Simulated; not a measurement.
# Ag6TlBi5S12, r2SCAN: a self-consistent calculation at fixed positions

Program: an electronic-structure code (development build), plane waves with its own PAW datasets. The cell is a crystal's, with a point defect. It was generated, and needn't be a real material.

## Input

Lengths are in Å, energies in eV and positions fractional. Keys for the starting density, mixing and convergence are left out.

```yaml
crystal:
  lattice:
    - [6.280268, 3.623953, -0.058695]
    - [-2.081342, 3.603028, -0.005896]
    - [1.975833, 3.510229, 19.4342]
  atoms:
    - { symbol: Ag, position: [0.009947, 0.999358, 0.005153] }
    - { symbol: Ag, position: [0.489462, 0.455278, 0.00717] }
    - { symbol: Ag, position: [0.360873, 0.528635, 0.680295] }
    - { symbol: Ag, position: [0.824546, 0.207469, 0.663486] }
    - { symbol: Ag, position: [0.200784, 0.843668, 0.336432] }
    - { symbol: Ag, position: [0.671931, 0.32214, 0.33307] }
    - { symbol: Tl, position: [0.255637, 0.2387, 0.497993] }
    - { symbol: Bi, position: [0.801555, 0.713681, 0.494381] }
    - { symbol: Bi, position: [0.082391, 0.363959, 0.174639] }
    - { symbol: Bi, position: [0.615111, 0.941278, 0.172383] }
    - { symbol: Bi, position: [0.359612, 0.09025, 0.835661] }
    - { symbol: Bi, position: [0.887425, 0.502212, 0.834774] }
    - { symbol: S, position: [0.378705, 0.347182, 0.229924] }
    - { symbol: S, position: [0.860572, 0.860912, 0.253907] }
    - { symbol: S, position: [0.093784, 0.155754, 0.745595] }
    - { symbol: S, position: [0.637556, 0.622004, 0.73505] }
    - { symbol: S, position: [0.198609, 0.500861, 0.929491] }
    - { symbol: S, position: [0.709682, 0.997021, 0.940204] }
    - { symbol: S, position: [0.301383, 0.024268, 0.080476] }
    - { symbol: S, position: [0.771147, 0.374609, 0.073963] }
    - { symbol: S, position: [0.432301, 0.834363, 0.411634] }
    - { symbol: S, position: [0.959308, 0.294831, 0.41441] }
    - { symbol: S, position: [0.087033, 0.747956, 0.586932] }
    - { symbol: S, position: [0.55155, 0.199187, 0.598412] }
kpoints:
  mp_grid: { grid: [3, 4, 1], shift: [0.5, 0.5, 0.5] }
magnetization:
  spin_polarized: false
scf:
  occupations: { method: fermi_dirac }
  lower_state_search: "off"
hamiltonian:
  pseudopotentials: { kind: paw }
  xc: r2scan
basis:
  ecutwfc: 500
```

## Result

- Free energy: -130010.1688 eV per cell, -5417.0904 eV per atom (its zero depends on the PAW datasets)
- Energy extrapolated to zero smearing: -130010.1101 eV per cell
- Valence electrons: 274
- k-points at the start of the run: 6
- Spin: not polarised

Electrons near each atom are the smooth valence density's integral over a sphere (radii in Å: Ag 1.40, Tl 1.40, Bi 1.40, S 1.32). The spheres may overlap, only waves up to 11 Å⁻¹ are summed, and the values aren't ionic charges.

| Atom | Electrons |
|---|---|
| Ag 1 | 17.91 |
| Ag 2 | 17.96 |
| Ag 3 | 18.01 |
| Ag 4 | 17.92 |
| Ag 5 | 17.91 |
| Ag 6 | 17.83 |
| Tl 7 | 11.14 |
| Bi 8 | 12.54 |
| Bi 9 | 12.62 |
| Bi 10 | 12.69 |
| Bi 11 | 12.53 |
| Bi 12 | 12.55 |
| S 13 | 5.33 |
| S 14 | 5.29 |
| S 15 | 5.25 |
| S 16 | 5.22 |
| S 17 | 5.18 |
| S 18 | 5.14 |
| S 19 | 5.24 |
| S 20 | 5.25 |
| S 21 | 5.23 |
| S 22 | 5.25 |
| S 23 | 5.11 |
| S 24 | 5.20 |

Long-wave Fourier components of the smooth valence density, as its integral over the cell times exp(-iG·r), in electrons:

| h k l | d, Å | Re | Im |
|---|---|---|---|
| 0 0 1 | 19.465 | 3.15 | -2.61 |
| 0 0 2 | 9.732 | -3.20 | -2.14 |
| 1 0 0 | 7.149 | 0.19 | 0.22 |
| 1 0 1 | 7.107 | -0.46 | -2.32 |
| 0 0 3 | 6.488 | 36.0 | -6.76 |
| 1 0 -1 | 6.373 | -1.85 | -3.62 |
| 1 0 2 | 6.286 | 13.4 | 1.83 |
| 1 0 -2 | 5.349 | -0.56 | -5.27 |
| 1 0 3 | 5.263 | -15.4 | 4.81 |
| 0 0 4 | 4.866 | 5.51 | 6.25 |
| 1 0 -3 | 4.448 | -7.64 | -1.46 |
| 1 0 4 | 4.378 | 0.27 | -3.69 |
| 0 1 0 | 4.139 | -6.12 | -29.6 |
| 0 1 1 | 4.136 | 14.1 | -23.2 |

This state isn't known to be the ground state.
